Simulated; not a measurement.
# TiO, PBE +U: a self-consistent calculation at fixed positions

Program: an electronic-structure code (development build), plane waves with its own PAW datasets. The cell is a known structure type with other elements put in, at an estimated volume. It was generated, and needn't be a real material.

## Input

Lengths are in Å, energies in eV and positions fractional. Keys for the starting density, mixing and convergence are left out.

```yaml
crystal:
  lattice:
    - [0.0, 2.25811378, 2.25811378]
    - [2.25811378, 0.0, 2.25811378]
    - [2.25811378, 2.25811378, 0.0]
  atoms:
    - { symbol: Ti, position: [0.0, 0.0, 0.0], spin: 2.0 }
    - { symbol: O, position: [0.5, 0.5, 0.5] }
kpoints:
  mp_grid: { grid: [7, 7, 7], shift: [0.0, 0.0, 0.0] }
magnetization:
  spin_polarized: true
scf:
  occupations: { method: fermi_dirac, width: 0.0645 }
hamiltonian:
  pseudopotentials: { kind: paw }
  xc: pbe
  hubbard:
    projectors: all-electron-ortho-atomic
    sites: [{ species: Ti, l: d, u_eff: 5.33 }]
basis:
  ecutwfc: 420
```

## Result

- Free energy: -3066.0627 eV per cell, -1533.0313 eV per atom (its zero depends on the PAW datasets)
- Energy extrapolated to zero smearing: -3066.0627 eV per cell
- Valence electrons: 18
- k-points at the start of the run: 172 (the crystal's symmetry wasn't imposed)
- Spin: collinear
- Total spin moment of the cell: about 2.0 μB

Electrons near each atom are the smooth valence density's integral over a sphere (radii in Å: Ti 1.40, O 0.95). The spheres may overlap, only waves up to 11 Å⁻¹ are summed, and the values aren't ionic charges. The spin moments are the program's own, from other spheres that don't overlap.

| Atom | Electrons | Spin moment, μB |
|---|---|---|
| Ti 1 | 10.94 | 1.45 |
| O 2 | 5.75 | 0.04 |

Eigenvalues of the Hubbard occupation matrices (spin up; spin down):

- Ti 1 3d: 0.07 0.12 0.12 0.98 0.98; 0.04 0.04 0.04 0.10 0.10

Long-wave Fourier components of the smooth valence density, as its integral over the cell times exp(-iG·r), in electrons:

| h k l | d, Å | Re | Im |
|---|---|---|---|
| 0 0 1 | 2.607 | 2.46 | 0.00 |
| 0 1 0 | 2.607 | 2.54 | 0.00 |
| 1 0 0 | 2.607 | 2.46 | 0.00 |
| 1 1 1 | 2.607 | 2.46 | 0.00 |
| 0 1 1 | 2.258 | 9.25 | 0.00 |
| 1 0 1 | 2.258 | 9.25 | 0.00 |
| 1 1 0 | 2.258 | 9.25 | 0.00 |
| 0 1 -1 | 1.597 | 5.64 | 0.00 |
| 1 0 -1 | 1.597 | 5.40 | 0.00 |
| 1 1 2 | 1.597 | 5.40 | 0.00 |
| 1 2 1 | 1.597 | 5.64 | 0.00 |
| 1 -1 0 | 1.597 | 5.64 | 0.00 |
| 2 1 1 | 1.597 | 5.40 | 0.00 |
| 0 1 2 | 1.362 | 0.87 | 0.00 |

This state isn't known to be the ground state.
